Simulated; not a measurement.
# Lu2Si2Al, PBEsol: a self-consistent calculation at fixed positions

Program: an electronic-structure code (development build), plane waves with its own PAW datasets. The cell is strained, with displaced atoms. It was generated, and needn't be a real material.

## Input

Lengths are in Å, energies in eV and positions fractional. Keys for the starting density, mixing and convergence are left out.

```yaml
crystal:
  lattice:
    - [-0.044905, 0.029797, 4.059524]
    - [4.170515, -2.947368, 1.96145]
    - [4.122158, 2.808744, -2.055907]
  atoms:
    - { symbol: Lu, position: [0.448294, 0.713812, 0.68322] }
    - { symbol: Lu, position: [0.516799, 0.29359, 0.286509] }
    - { symbol: Si, position: [0.75294, 0.72921, 0.306871] }
    - { symbol: Si, position: [0.197267, 0.302073, 0.712388] }
    - { symbol: Al, position: [0.986798, 0.001353, 0.00836] }
kpoints:
  mp_grid: { grid: [5, 4, 4], shift: [0.0, 0.5, 0.0] }
magnetization:
  spin_polarized: false
scf:
  occupations: { method: methfessel_paxton, width: 0.0105 }
  lower_state_search: "off"
hamiltonian:
  pseudopotentials: { kind: paw }
  xc: pbesol
basis:
  ecutwfc: 420
```

## Result

- Free energy: -30993.7433 eV per cell, -6198.7487 eV per atom (its zero depends on the PAW datasets)
- Energy extrapolated to zero smearing: -30993.7433 eV per cell
- Valence electrons: 61
- k-points at the start of the run: 40
- Spin: not polarised

Electrons near each atom are the smooth valence density's integral over a sphere (radii in Å: Lu 1.40, Si 1.40, Al 1.40). The spheres may overlap, only waves up to 11 Å⁻¹ are summed, and the values aren't ionic charges.

| Atom | Electrons |
|---|---|
| Lu 1 | 23.00 |
| Lu 2 | 22.97 |
| Si 3 | 3.56 |
| Si 4 | 3.50 |
| Al 5 | 2.12 |

Long-wave Fourier components of the smooth valence density, as its integral over the cell times exp(-iG·r), in electrons:

| h k l | d, Å | Re | Im |
|---|---|---|---|
| 0 1 0 | 4.817 | -9.99 | 0.34 |
| 0 0 1 | 4.672 | -13.2 | -1.27 |
| 0 1 1 | 4.144 | -28.2 | -3.20 |
| 1 0 -1 | 3.677 | 1.73 | -0.57 |
| 1 1 0 | 3.614 | 14.5 | 1.34 |
| 1 0 0 | 3.344 | -34.2 | -3.76 |
| 1 1 -1 | 3.300 | -34.1 | 0.54 |
| 0 1 -1 | 2.892 | 31.9 | -3.87 |
| 1 -1 -1 | 2.651 | 30.1 | 1.20 |
| 1 2 0 | 2.582 | 23.9 | 1.48 |
| 1 0 -2 | 2.581 | 28.8 | -2.09 |
| 1 1 1 | 2.557 | 21.8 | 3.93 |
| 0 2 1 | 2.525 | 22.4 | 1.13 |
| 0 1 2 | 2.462 | 22.9 | 3.96 |

This state isn't known to be the ground state.
